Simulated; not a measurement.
# K2Tl4Se6, a composed functional: a self-consistent calculation at fixed positions

Program: an electronic-structure code (development build), plane waves with its own PAW datasets. The cell is a known structure type with other elements put in, then strained and with its atoms displaced. It was generated, and needn't be a real material.

## Input

Lengths are in Å, energies in eV and positions fractional. Keys for the starting density, mixing and convergence are left out.

```yaml
crystal:
  lattice:
    - [5.008197, 6.165209, 0.030175]
    - [4.950547, -6.117951, 0.04019]
    - [-0.042163, 0.004919, -5.925656]
  atoms:
    - { symbol: K, position: [0.679681, 0.333992, 0.749921] }
    - { symbol: K, position: [0.313882, 0.66177, 0.235019] }
    - { symbol: Tl, position: [0.839921, 0.836361, 0.992613] }
    - { symbol: Tl, position: [0.153688, 0.15245, 0.516592] }
    - { symbol: Tl, position: [0.153313, 0.148775, 0.998248] }
    - { symbol: Tl, position: [0.842978, 0.83986, 0.477682] }
    - { symbol: Se, position: [0.116196, 0.87525, 0.765375] }
    - { symbol: Se, position: [0.878492, 0.127465, 0.260702] }
    - { symbol: Se, position: [0.598681, 0.831219, 0.727088] }
    - { symbol: Se, position: [0.392305, 0.175911, 0.25469] }
    - { symbol: Se, position: [0.840651, 0.623781, 0.251107] }
    - { symbol: Se, position: [0.170501, 0.408448, 0.74026] }
kpoints:
  mp_grid: { grid: [3, 3, 3], shift: [0.5, 0.0, 0.0] }
magnetization:
  spin_polarized: false
scf:
  occupations: { method: methfessel_paxton, width: 0.0135 }
  lower_state_search: "off"
hamiltonian:
  pseudopotentials: { kind: paw }
  xc:
    exchange: { pbe: { weight: 1.0, kappa: 1.119, mu: 0.1515 } }
    correlation: { pbe: { weight: 1.0, beta: 0.0693 } }
basis:
  ecutwfc: 420
```

## Result

- Free energy: -80968.9115 eV per cell, -6747.4093 eV per atom (its zero depends on the PAW datasets)
- Energy extrapolated to zero smearing: -80968.9113 eV per cell
- Valence electrons: 166
- k-points at the start of the run: 14
- Spin: not polarised

Electrons near each atom are the smooth valence density's integral over a sphere (radii in Å: K 1.40, Tl 1.40, Se 1.40). The spheres may overlap, only waves up to 11 Å⁻¹ are summed, and the values aren't ionic charges.

| Atom | Electrons |
|---|---|
| K 1 | 7.78 |
| K 2 | 7.78 |
| Tl 3 | 11.81 |
| Tl 4 | 11.75 |
| Tl 5 | 11.74 |
| Tl 6 | 11.93 |
| Se 7 | 15.22 |
| Se 8 | 15.15 |
| Se 9 | 15.17 |
| Se 10 | 15.22 |
| Se 11 | 15.64 |
| Se 12 | 15.18 |

Long-wave Fourier components of the smooth valence density, as its integral over the cell times exp(-iG·r), in electrons:

| h k l | d, Å | Re | Im |
|---|---|---|---|
| 1 0 0 | 7.771 | 32.6 | -0.63 |
| 0 1 0 | 7.699 | 29.3 | 2.60 |
| 1 -1 0 | 6.141 | 44.6 | -0.28 |
| 0 0 1 | 5.925 | -2.22 | 0.08 |
| 1 1 0 | 4.979 | -24.7 | 3.30 |
| 1 0 -1 | 4.735 | -13.2 | -1.16 |
| 0 1 -1 | 4.723 | 12.7 | 2.27 |
| 1 0 1 | 4.689 | 16.2 | -3.18 |
| 0 1 1 | 4.669 | -13.3 | 0.60 |
| 1 -1 1 | 4.268 | -15.7 | -6.14 |
| 1 -1 -1 | 4.260 | 14.7 | -1.92 |
| 2 0 0 | 3.886 | -24.4 | 0.55 |
| 0 2 0 | 3.850 | -27.6 | -1.55 |
| 1 1 -1 | 3.839 | -0.28 | -1.13 |

This state isn't known to be the ground state.
